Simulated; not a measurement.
# Th2S2O2, r2SCAN: a self-consistent calculation at fixed positions

Program: an electronic-structure code (development build), plane waves with its own PAW datasets. The cell is strained, with displaced atoms. It was generated, and needn't be a real material.

## Input

Lengths are in Å, energies in eV and positions fractional. Keys for the starting density, mixing and convergence are left out.

```yaml
crystal:
  lattice:
    - [3.994895, 0.100688, -0.03589]
    - [0.100688, 4.000693, 0.066872]
    - [-0.061179, 0.11399, 7.145032]
  atoms:
    - { symbol: Th, position: [0.254702, 0.27073, 0.198224] }
    - { symbol: Th, position: [0.782307, 0.769128, 0.798822] }
    - { symbol: S, position: [0.259533, 0.245737, 0.610138] }
    - { symbol: S, position: [0.773635, 0.717368, 0.349729] }
    - { symbol: O, position: [0.732794, 0.217669, 0.03225] }
    - { symbol: O, position: [0.242154, 0.746244, 0.014916] }
kpoints:
  mp_grid: { grid: [5, 5, 3], shift: [0.5, 0.0, 0.0] }
magnetization:
  spin_polarized: false
scf:
  occupations: { method: gaussian, width: 0.0641 }
  lower_state_search: "off"
hamiltonian:
  pseudopotentials: { kind: paw }
  xc: r2scan
basis:
  ecutwfc: 500
```

## Result

- Free energy: -29451.5762 eV per cell, -4908.5960 eV per atom (its zero depends on the PAW datasets)
- Energy extrapolated to zero smearing: -29451.5762 eV per cell
- Valence electrons: 48
- k-points at the start of the run: 38
- Spin: not polarised

Electrons near each atom are the smooth valence density's integral over a sphere (radii in Å: Th 1.40, S 1.32, O 0.95). The spheres may overlap, only waves up to 11 Å⁻¹ are summed, and the values aren't ionic charges.

| Atom | Electrons |
|---|---|
| Th 1 | 8.56 |
| Th 2 | 8.35 |
| S 3 | 5.36 |
| S 4 | 5.43 |
| O 5 | 5.75 |
| O 6 | 5.76 |

Long-wave Fourier components of the smooth valence density, as its integral over the cell times exp(-iG·r), in electrons:

| h k l | d, Å | Re | Im |
|---|---|---|---|
| 0 0 1 | 7.141 | 10.1 | -2.68 |
| 0 1 0 | 3.995 | 0.17 | 0.00 |
| 1 0 0 | 3.991 | 1.06 | -0.21 |
| 0 0 2 | 3.571 | 0.74 | -3.19 |
| 0 1 1 | 3.537 | -3.95 | 2.38 |
| 1 0 -1 | 3.512 | 3.78 | -0.27 |
| 1 0 1 | 3.456 | -4.00 | 0.97 |
| 0 1 -1 | 3.438 | 6.04 | -0.93 |
| 1 1 0 | 2.898 | -3.28 | 3.34 |
| 1 -1 0 | 2.754 | 2.15 | -0.67 |
| 0 1 2 | 2.708 | -7.79 | -1.10 |
| 1 1 1 | 2.695 | 8.94 | 1.40 |
| 1 0 -2 | 2.686 | 6.02 | -2.26 |
| 1 1 -1 | 2.675 | 9.50 | 2.77 |

This state isn't known to be the ground state.
